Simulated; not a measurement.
# Ni2P2O7, PBE: a self-consistent calculation at fixed positions

Program: an electronic-structure code (development build), plane waves with its own PAW datasets. The cell is a known structure type with other elements put in, then strained and with its atoms displaced. It was generated, and needn't be a real material.

## Input

Lengths are in Å, energies in eV and positions fractional. Keys for the starting density, mixing and convergence are left out.

```yaml
crystal:
  lattice:
    - [-4.625034, -0.023501, 0.00113]
    - [-0.762786, -4.439998, 3.360578]
    - [-0.718496, 4.384634, 3.29763]
  atoms:
    - { symbol: Ni, position: [0.520224, 0.311478, 0.687901] }
    - { symbol: Ni, position: [0.499866, 0.709705, 0.300094] }
    - { symbol: P, position: [0.100733, 0.206836, 0.19194] }
    - { symbol: P, position: [0.929659, 0.766731, 0.795809] }
    - { symbol: O, position: [0.794815, 0.378877, 0.366304] }
    - { symbol: O, position: [0.246434, 0.636343, 0.635888] }
    - { symbol: O, position: [0.261432, 0.076903, 0.385058] }
    - { symbol: O, position: [0.743516, 0.610059, 0.90916] }
    - { symbol: O, position: [0.744802, 0.936208, 0.620577] }
    - { symbol: O, position: [0.272523, 0.377771, 0.060876] }
    - { symbol: O, position: [0.998987, 0.008005, 0.001327] }
kpoints:
  mp_grid: { grid: [4, 4, 4], shift: [0.0, 0.5, 0.0] }
magnetization:
  spin_polarized: false
scf:
  occupations: { method: fermi_dirac }
  lower_state_search: "off"
hamiltonian:
  pseudopotentials: { kind: paw }
  xc: pbe
basis:
  ecutwfc: 420
```

## Result

- Free energy: -17159.7627 eV per cell, -1559.9784 eV per atom (its zero depends on the PAW datasets)
- Energy extrapolated to zero smearing: -17159.5776 eV per cell
- Valence electrons: 88
- k-points at the start of the run: 32
- Spin: not polarised

Electrons near each atom are the smooth valence density's integral over a sphere (radii in Å: Ni 1.38, P 1.39, O 0.95). The spheres may overlap, only waves up to 11 Å⁻¹ are summed, and the values aren't ionic charges.

| Atom | Electrons |
|---|---|
| Ni 1 | 17.04 |
| Ni 2 | 16.95 |
| P 3 | 8.74 |
| P 4 | 8.30 |
| O 5 | 5.73 |
| O 6 | 5.78 |
| O 7 | 5.71 |
| O 8 | 5.86 |
| O 9 | 5.62 |
| O 10 | 5.77 |
| O 11 | 6.08 |

Long-wave Fourier components of the smooth valence density, as its integral over the cell times exp(-iG·r), in electrons:

| h k l | d, Å | Re | Im |
|---|---|---|---|
| 0 1 0 | 5.351 | -9.26 | 0.10 |
| 0 0 1 | 5.278 | -9.32 | 0.70 |
| 1 0 0 | 4.514 | -20.7 | 1.38 |
| 0 1 -1 | 4.412 | -10.6 | 2.34 |
| 1 1 0 | 3.802 | 9.61 | -2.37 |
| 1 0 1 | 3.757 | 6.97 | -1.05 |
| 0 1 1 | 3.329 | 10.6 | -2.14 |
| 1 -1 0 | 3.182 | 16.4 | 0.01 |
| 1 0 -1 | 3.177 | 20.4 | -0.95 |
| 1 1 -1 | 3.166 | 29.4 | -3.47 |
| 1 -1 1 | 3.145 | 31.6 | 0.64 |
| 1 1 1 | 3.010 | -37.7 | 3.81 |
| 0 2 -1 | 2.705 | 16.9 | -3.49 |
| 0 1 -2 | 2.676 | 19.6 | -3.20 |

This state isn't known to be the ground state.
